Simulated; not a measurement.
# Au2Sr2Sb2, PBE: a self-consistent calculation at fixed positions

Program: an electronic-structure code (development build), plane waves with its own PAW datasets. The cell is a slab in vacuum. It was generated, and needn't be a real material.

## Input

Lengths are in Å, energies in eV and positions fractional. Keys for the starting density, mixing and convergence are left out.

```yaml
crystal:
  lattice:
    - [4.670534, 0.0, 0.0]
    - [2.191108, -9.654794, 0.0]
    - [0.0, 0.0, 13.546185]
  atoms:
    - { symbol: Au, position: [0.102383, 0.053749, 0.07153] }
    - { symbol: Au, position: [0.307718, 0.639914, 0.193514] }
    - { symbol: Sr, position: [0.467948, 0.303405, 0.095505] }
    - { symbol: Sr, position: [0.735135, 0.774882, 0.04201] }
    - { symbol: Sb, position: [0.693239, 0.900197, 0.223935] }
    - { symbol: Sb, position: [0.93803, 0.376911, 0.200689] }
kpoints:
  mp_grid: { grid: [4, 2, 1], shift: [0.0, 0.5, 0.0] }
magnetization:
  spin_polarized: false
scf:
  occupations: { method: fermi_dirac }
  lower_state_search: "off"
hamiltonian:
  pseudopotentials: { kind: paw }
  xc: pbe
basis:
  ecutwfc: 420
```

## Result

- Free energy: -46353.6808 eV per cell, -7725.6135 eV per atom (its zero depends on the PAW datasets)
- Energy extrapolated to zero smearing: -46353.5966 eV per cell
- Valence electrons: 88
- k-points at the start of the run: 4
- Spin: not polarised

Electrons near each atom are the smooth valence density's integral over a sphere (radii in Å: Au 1.40, Sr 1.40, Sb 1.40). The spheres may overlap, only waves up to 11 Å⁻¹ are summed, and the values aren't ionic charges.

| Atom | Electrons |
|---|---|
| Au 1 | 17.68 |
| Au 2 | 17.60 |
| Sr 3 | 8.14 |
| Sr 4 | 8.08 |
| Sb 5 | 12.94 |
| Sb 6 | 13.10 |

Long-wave Fourier components of the smooth valence density, as its integral over the cell times exp(-iG·r), in electrons:

| h k l | d, Å | Re | Im |
|---|---|---|---|
| 0 0 1 | 13.546 | 46.7 | -61.8 |
| 0 1 0 | 9.655 | 5.38 | 6.59 |
| 0 1 1 | 7.862 | 15.7 | 2.31 |
| 0 1 -1 | 7.862 | 2.26 | -3.83 |
| 0 0 2 | 6.773 | -15.7 | -48.7 |
| 0 1 2 | 5.545 | 14.0 | -10.4 |
| 0 1 -2 | 5.545 | 17.0 | -7.52 |
| 0 2 0 | 4.827 | 1.41 | 4.59 |
| 1 0 0 | 4.555 | 6.54 | -2.83 |
| 0 2 1 | 4.547 | 6.84 | -4.71 |
| 0 2 -1 | 4.547 | -6.65 | -1.41 |
| 1 1 0 | 4.524 | 2.89 | -5.17 |
| 0 0 3 | 4.515 | -21.7 | -2.24 |
| 1 0 1 | 4.317 | 4.43 | -7.30 |

This state isn't known to be the ground state.
